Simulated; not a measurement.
# Pd2Cl4, a composed functional: a self-consistent calculation at fixed positions

Program: an electronic-structure code (development build), plane waves with its own PAW datasets. The cell matches entry 1010447 of the Crystallography Open Database, at 1.006 times its volume per atom.

## Input

Lengths are in Å, energies in eV and positions fractional. Keys for the starting density, mixing and convergence are left out.

```yaml
crystal:
  lattice:
    - [3.817918, 0.0, 0.0]
    - [0.0, 3.346941, 0.0]
    - [0.0, 0.0, 11.022859]
  atoms:
    - { symbol: Pd, position: [0.0, 0.5, 0.0] }
    - { symbol: Pd, position: [0.5, 0.0, 0.5] }
    - { symbol: Cl, position: [0.173, 0.0, 0.132] }
    - { symbol: Cl, position: [0.327, 0.5, 0.632] }
    - { symbol: Cl, position: [0.673, 0.5, 0.368] }
    - { symbol: Cl, position: [0.827, 0.0, 0.868] }
kpoints:
  mp_grid: { grid: [5, 5, 2], shift: [0.0, 0.0, 0.5] }
magnetization:
  spin_polarized: false
scf:
  occupations: { method: fermi_dirac }
  lower_state_search: "off"
hamiltonian:
  pseudopotentials: { kind: paw }
  xc: { exchange: r2scan, correlation: pbe }
basis:
  ecutwfc: 500
```

## Result

- Free energy: -18308.9672 eV per cell, -3051.4945 eV per atom (its zero depends on the PAW datasets)
- Energy extrapolated to zero smearing: -18308.9666 eV per cell
- Valence electrons: 64
- k-points at the start of the run: 9
- Spin: not polarised

Electrons near each atom are the smooth valence density's integral over a sphere (radii in Å: Pd 1.40, Cl 1.28). The spheres may overlap, only waves up to 11 Å⁻¹ are summed, and the values aren't ionic charges.

| Atom | Electrons |
|---|---|
| Pd 1 | 17.36 |
| Pd 2 | 17.36 |
| Cl 3 | 6.29 |
| Cl 4 | 6.29 |
| Cl 5 | 6.29 |
| Cl 6 | 6.29 |

Long-wave Fourier components of the smooth valence density, as its integral over the cell times exp(-iG·r), in electrons:

| h k l | d, Å | Re | Im |
|---|---|---|---|
| 0 0 2 | 5.511 | 29.1 | 0.00 |
| 1 0 1 | 3.608 | 31.4 | 0.00 |
| 1 0 -1 | 3.608 | 31.4 | 0.00 |
| 0 1 1 | 3.203 | -14.1 | 0.00 |
| 0 1 -1 | 3.203 | -14.1 | 0.00 |
| 1 0 2 | 3.138 | -12.7 | 0.00 |
| 1 0 -2 | 3.138 | 12.7 | 0.00 |
| 0 0 4 | 2.756 | 9.67 | 0.00 |
| 1 0 3 | 2.647 | 16.6 | 0.00 |
| 1 0 -3 | 2.647 | 16.6 | 0.00 |
| 1 1 0 | 2.517 | -15.1 | 0.00 |
| 1 -1 0 | 2.517 | -15.1 | 0.00 |
| 0 1 3 | 2.474 | -27.6 | 0.00 |
| 0 1 -3 | 2.474 | -27.6 | 0.00 |

This state isn't known to be the ground state.
